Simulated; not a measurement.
# H2, PBE: a self-consistent calculation at fixed positions

Program: an electronic-structure code (development build), plane waves with its own PAW datasets. The cell is a known structure type with other elements put in, at an estimated volume. It was generated, and needn't be a real material.

## Input

Lengths are in Å, energies in eV and positions fractional. Keys for the starting density, mixing and convergence are left out.

```yaml
crystal:
  lattice:
    - [0.0, 2.440473, 0.0]
    - [2.772616, -1.220236, 0.0]
    - [0.0, 0.0, -11.482005]
  atoms:
    - { symbol: H, position: [0.829, 0.658, 0.75] }
    - { symbol: H, position: [0.171, 0.342, 0.25] }
kpoints:
  mp_grid: { grid: [8, 6, 2], shift: [0.0, 0.0, 0.5] }
magnetization:
  spin_polarized: false
scf:
  occupations: { method: gaussian, width: 0.0132 }
  lower_state_search: "off"
hamiltonian:
  pseudopotentials: { kind: paw }
  xc: pbe
basis:
  ecutwfc: 420
```

## Result

- Free energy: -26.6686 eV per cell, -13.3343 eV per atom (its zero depends on the PAW datasets)
- Energy extrapolated to zero smearing: -26.6686 eV per cell
- Valence electrons: 2
- k-points at the start of the run: 26
- Spin: not polarised

Electrons near each atom are the smooth valence density's integral over a sphere (radii in Å: H 0.66). The spheres may overlap, only waves up to 11 Å⁻¹ are summed, and the values aren't ionic charges.

| Atom | Electrons |
|---|---|
| H 1 | 0.39 |
| H 2 | 0.39 |

Long-wave Fourier components of the smooth valence density, as its integral over the cell times exp(-iG·r), in electrons:

| h k l | d, Å | Re | Im |
|---|---|---|---|
| 0 0 2 | 5.741 | -1.65 | 0.00 |
| 0 0 4 | 2.870 | 1.02 | 0.00 |
| 0 1 0 | 2.773 | -0.52 | 0.00 |
| 0 1 1 | 2.695 | -0.77 | 0.00 |
| 0 1 -1 | 2.695 | 0.77 | 0.00 |
| 0 1 2 | 2.497 | 0.46 | 0.00 |
| 0 1 -2 | 2.497 | 0.46 | 0.00 |
| 0 1 3 | 2.245 | 0.60 | 0.00 |
| 0 1 -3 | 2.245 | -0.60 | 0.00 |
| 1 -1 0 | 2.234 | 0.30 | 0.00 |
| 1 0 0 | 2.234 | 0.30 | 0.00 |
| 1 -1 1 | 2.193 | 0.54 | 0.00 |
| 1 -1 -1 | 2.193 | -0.54 | 0.00 |
| 1 0 1 | 2.193 | -0.54 | 0.00 |

This state isn't known to be the ground state.
